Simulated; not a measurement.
# F6CrHg, PBE +U: a self-consistent calculation at fixed positions

Program: an electronic-structure code (development build), plane waves with its own PAW datasets. The cell is a slab in vacuum. It was generated, and needn't be a real material.

## Input

Lengths are in Å, energies in eV and positions fractional. Keys for the starting density, mixing and convergence are left out.

```yaml
crystal:
  lattice:
    - [5.136847, 0.0, 0.0]
    - [-0.163665, -5.547829, 0.0]
    - [0.0, 0.0, 15.229457]
  atoms:
    - { symbol: F, position: [0.001884, 0.580886, 0.134945] }
    - { symbol: F, position: [0.530407, 0.447583, 0.220368] }
    - { symbol: F, position: [0.490558, 0.65736, 0.065523] }
    - { symbol: F, position: [0.361406, 0.880678, 0.221271] }
    - { symbol: F, position: [0.829595, 0.010134, 0.140531] }
    - { symbol: F, position: [0.336249, 0.154752, 0.035268] }
    - { symbol: Cr, position: [0.704764, 0.72994, 0.175802] }
    - { symbol: Hg, position: [0.141248, 0.217659, 0.168381] }
kpoints:
  mp_grid: { grid: [4, 3, 1], shift: [0.5, 0.0, 0.0] }
magnetization:
  spin_polarized: true
scf:
  occupations: { method: fermi_dirac }
hamiltonian:
  pseudopotentials: { kind: paw }
  xc: pbe
  hubbard:
    projectors: all-electron-ortho-atomic
    sites: [{ species: Cr, l: d, u_eff: 4.0 }]
basis:
  ecutwfc: 420
```

## Result

- Free energy: -22034.2386 eV per cell, -2754.2798 eV per atom (its zero depends on the PAW datasets)
- Energy extrapolated to zero smearing: -22034.1619 eV per cell
- Valence electrons: 76
- k-points at the start of the run: 6
- Spin: collinear
- Total spin moment of the cell: about 2.0 μB

Electrons near each atom are the smooth valence density's integral over a sphere (radii in Å: F 0.96, Cr 1.40, Hg 1.40). The spheres may overlap, only waves up to 11 Å⁻¹ are summed, and the values aren't ionic charges. The spin moments are the program's own, from other spheres that don't overlap.

| Atom | Electrons | Spin moment, μB |
|---|---|---|
| F 1 | 6.69 | -0.02 |
| F 2 | 6.67 | -0.02 |
| F 3 | 6.51 | -0.33 |
| F 4 | 6.64 | -0.04 |
| F 5 | 6.81 | 0.00 |
| F 6 | 6.44 | -0.49 |
| Cr 7 | 13.98 | 2.22 |
| Hg 8 | 18.43 | -0.03 |

Eigenvalues of the Hubbard occupation matrices (spin up; spin down):

- Cr 7 3d: 0.28 0.30 0.92 0.95 0.97; 0.07 0.08 0.10 0.14 0.22

Long-wave Fourier components of the smooth valence density, as its integral over the cell times exp(-iG·r), in electrons:

| h k l | d, Å | Re | Im |
|---|---|---|---|
| 0 0 1 | 15.229 | 40.5 | -57.6 |
| 0 0 2 | 7.615 | -21.0 | -51.8 |
| 0 1 0 | 5.548 | 1.36 | 0.35 |
| 0 1 1 | 5.213 | 2.79 | -1.10 |
| 0 1 -1 | 5.213 | -0.12 | -0.45 |
| 1 0 0 | 5.135 | -3.84 | -5.91 |
| 0 0 3 | 5.077 | -38.4 | -3.15 |
| 1 0 1 | 4.865 | -3.28 | -3.55 |
| 1 0 -1 | 4.865 | 0.83 | -4.59 |
| 0 1 2 | 4.484 | 1.53 | -2.75 |
| 0 1 -2 | 4.484 | -0.01 | -1.34 |
| 1 0 2 | 4.257 | -2.37 | -8.01 |
| 1 0 -2 | 4.257 | -1.74 | 2.78 |
| 1 -1 0 | 3.825 | 25.0 | 6.90 |

This state isn't known to be the ground state.
